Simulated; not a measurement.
# BaLiSnAu, PBE: a self-consistent calculation at fixed positions

Program: an electronic-structure code (development build), plane waves with its own PAW datasets. The cell is a known structure type with other elements put in, then strained and with its atoms displaced. It was generated, and needn't be a real material.

## Input

Lengths are in Å, energies in eV and positions fractional. Keys for the starting density, mixing and convergence are left out.

```yaml
crystal:
  lattice:
    - [0.017993, 3.417768, 3.470287]
    - [3.55581, -0.036842, 3.525122]
    - [3.501829, 3.418621, 0.01714]
  atoms:
    - { symbol: Ba, position: [0.49072, 0.530877, 0.481217] }
    - { symbol: Li, position: [0.772017, 0.761411, 0.675709] }
    - { symbol: Sn, position: [0.023838, 0.014703, 0.024063] }
    - { symbol: Au, position: [0.265866, 0.193943, 0.238258] }
kpoints:
  mp_grid: { grid: [5, 5, 5], shift: [0.5, 0.5, 0.5] }
magnetization:
  spin_polarized: false
scf:
  occupations: { method: gaussian, width: 0.207 }
  lower_state_search: "off"
hamiltonian:
  pseudopotentials: { kind: paw }
  xc: pbe
basis:
  ecutwfc: 420
```

## Result

- Free energy: -25328.2971 eV per cell, -6332.0743 eV per atom (its zero depends on the PAW datasets)
- Energy extrapolated to zero smearing: -25328.2927 eV per cell
- Valence electrons: 46
- k-points at the start of the run: 63
- Spin: not polarised

Electrons near each atom are the smooth valence density's integral over a sphere (radii in Å: Ba 1.40, Li 1.40, Sn 1.40, Au 1.40). The spheres may overlap, only waves up to 11 Å⁻¹ are summed, and the values aren't ionic charges.

| Atom | Electrons |
|---|---|
| Ba 1 | 7.63 |
| Li 2 | 2.77 |
| Sn 3 | 12.43 |
| Au 4 | 18.03 |

Long-wave Fourier components of the smooth valence density, as its integral over the cell times exp(-iG·r), in electrons:

| h k l | d, Å | Re | Im |
|---|---|---|---|
| 0 1 0 | 4.076 | 10.0 | -11.4 |
| 1 1 1 | 4.018 | 0.02 | 7.79 |
| 0 0 1 | 3.993 | 4.80 | -14.6 |
| 1 0 0 | 3.992 | 3.57 | -14.0 |
| 0 1 1 | 3.519 | -0.43 | -8.86 |
| 1 1 0 | 3.488 | -1.38 | -5.70 |
| 1 0 1 | 3.436 | -1.97 | -2.29 |
| 1 2 1 | 2.503 | 17.4 | 2.82 |
| 1 -1 0 | 2.471 | 18.9 | -4.16 |
| 0 1 -1 | 2.461 | 19.1 | 1.53 |
| 1 0 -1 | 2.453 | 19.4 | -2.67 |
| 1 1 2 | 2.446 | 17.7 | 1.57 |
| 2 1 1 | 2.435 | 18.5 | -0.99 |
| 0 2 1 | 2.136 | -0.96 | 2.55 |

This state isn't known to be the ground state.
